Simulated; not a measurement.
# CsHgN3O6, r2SCAN: a self-consistent calculation at fixed positions

Program: an electronic-structure code (development build), plane waves with its own PAW datasets. The cell is a known structure type with other elements put in, at an estimated volume. It was generated, and needn't be a real material.

## Input

Lengths are in Å, energies in eV and positions fractional. Keys for the starting density, mixing and convergence are left out.

```yaml
crystal:
  lattice:
    - [5.424832, 0.0, 0.0]
    - [0.0, 5.424832, 0.0]
    - [0.0, 0.0, 5.424832]
  atoms:
    - { symbol: Cs, position: [0.0, 0.0, 0.0] }
    - { symbol: Hg, position: [0.5, 0.5, 0.5] }
    - { symbol: "N", position: [0.0, 0.5, 0.5] }
    - { symbol: "N", position: [0.5, 0.0, 0.5] }
    - { symbol: "N", position: [0.5, 0.5, 0.0] }
    - { symbol: O, position: [0.0, 0.24, 0.5] }
    - { symbol: O, position: [0.0, 0.76, 0.5] }
    - { symbol: O, position: [0.5, 0.0, 0.24] }
    - { symbol: O, position: [0.5, 0.0, 0.76] }
    - { symbol: O, position: [0.24, 0.5, 0.0] }
    - { symbol: O, position: [0.76, 0.5, 0.0] }
kpoints:
  mp_grid: { grid: [4, 4, 4], shift: [0.5, 0.5, 0.5] }
magnetization:
  spin_polarized: false
scf:
  occupations: { method: fermi_dirac }
  lower_state_search: "off"
hamiltonian:
  pseudopotentials: { kind: paw }
  xc: r2scan
basis:
  ecutwfc: 500
```

## Result

- Free energy: -24054.4370 eV per cell, -2186.7670 eV per atom (its zero depends on the PAW datasets)
- Energy extrapolated to zero smearing: -24054.1916 eV per cell
- Valence electrons: 80
- k-points at the start of the run: 4
- Spin: not polarised

Electrons near each atom are the smooth valence density's integral over a sphere (radii in Å: Cs 1.40, Hg 1.40, N 1.02, O 0.95). The spheres may overlap, only waves up to 11 Å⁻¹ are summed, and the values aren't ionic charges.

| Atom | Electrons |
|---|---|
| Cs 1 | 6.74 |
| Hg 2 | 18.48 |
| N 3 | 5.02 |
| N 4 | 5.02 |
| N 5 | 5.02 |
| O 6 | 5.55 |
| O 7 | 5.55 |
| O 8 | 5.55 |
| O 9 | 5.55 |
| O 10 | 5.55 |
| O 11 | 5.55 |

Long-wave Fourier components of the smooth valence density, as its integral over the cell times exp(-iG·r), in electrons:

| h k l | d, Å | Re | Im |
|---|---|---|---|
| 0 0 1 | 5.425 | -14.4 | 0.00 |
| 0 1 0 | 5.425 | -14.4 | 0.00 |
| 1 0 0 | 5.425 | -14.4 | 0.00 |
| 0 1 1 | 3.836 | 5.82 | 0.00 |
| 0 1 -1 | 3.836 | 5.82 | 0.00 |
| 1 0 1 | 3.836 | 5.82 | 0.00 |
| 1 0 -1 | 3.836 | 5.82 | 0.00 |
| 1 1 0 | 3.836 | 5.82 | 0.00 |
| 1 -1 0 | 3.836 | 5.82 | 0.00 |
| 1 1 1 | 3.132 | -1.85 | 0.00 |
| 1 1 -1 | 3.132 | -1.85 | 0.00 |
| 1 -1 1 | 3.132 | -1.85 | 0.00 |
| 1 -1 -1 | 3.132 | -1.85 | 0.00 |
| 0 0 2 | 2.712 | 30.0 | 0.00 |

This state isn't known to be the ground state.
